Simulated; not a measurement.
# CaTe, r2SCAN: a self-consistent calculation at fixed positions

Program: an electronic-structure code (development build), plane waves with its own PAW datasets. The cell is a slab in vacuum. It was generated, and needn't be a real material.

## Input

Lengths are in Å, energies in eV and positions fractional. Keys for the starting density, mixing and convergence are left out.

```yaml
crystal:
  lattice:
    - [4.562296, 0.0, 0.0]
    - [-0.151109, 6.60999, 0.0]
    - [0.0, 0.0, 12.147212]
  atoms:
    - { symbol: Ca, position: [0.180988, 0.254842, 0.12173] }
    - { symbol: Te, position: [0.34146, 0.737036, 0.107107] }
kpoints:
  mp_grid: { grid: [4, 3, 1], shift: [0.0, 0.5, 0.0] }
magnetization:
  spin_polarized: false
scf:
  occupations: { method: fermi_dirac, width: 0.0484 }
  lower_state_search: "off"
hamiltonian:
  pseudopotentials: { kind: paw }
  xc: r2scan
basis:
  ecutwfc: 500
```

## Result

- Free energy: -8816.4506 eV per cell, -4408.2253 eV per atom (its zero depends on the PAW datasets)
- Energy extrapolated to zero smearing: -8816.4438 eV per cell
- Valence electrons: 26
- k-points at the start of the run: 7
- Spin: not polarised

Electrons near each atom are the smooth valence density's integral over a sphere (radii in Å: Ca 1.40, Te 1.40). The spheres may overlap, only waves up to 11 Å⁻¹ are summed, and the values aren't ionic charges.

| Atom | Electrons |
|---|---|
| Ca 1 | 8.19 |
| Te 2 | 13.99 |

Long-wave Fourier components of the smooth valence density, as its integral over the cell times exp(-iG·r), in electrons:

| h k l | d, Å | Re | Im |
|---|---|---|---|
| 0 0 1 | 12.147 | 18.9 | -16.1 |
| 0 1 0 | 6.610 | -1.47 | 6.45 |
| 0 0 2 | 6.074 | 3.43 | -21.7 |
| 0 1 1 | 5.806 | 2.18 | 6.10 |
| 0 1 -1 | 5.806 | -4.35 | 4.31 |
| 1 0 0 | 4.561 | -3.91 | -17.0 |
| 0 1 2 | 4.472 | 4.60 | 3.64 |
| 0 1 -2 | 4.472 | -5.08 | 1.20 |
| 1 0 1 | 4.270 | -13.8 | -10.3 |
| 1 0 -1 | 4.270 | 7.61 | -14.6 |
| 0 0 3 | 4.049 | -9.64 | -15.6 |
| 1 -1 0 | 3.795 | -3.15 | 9.69 |
| 1 1 0 | 3.715 | 3.90 | -7.63 |
| 1 0 2 | 3.647 | -16.0 | 0.83 |

This state isn't known to be the ground state.
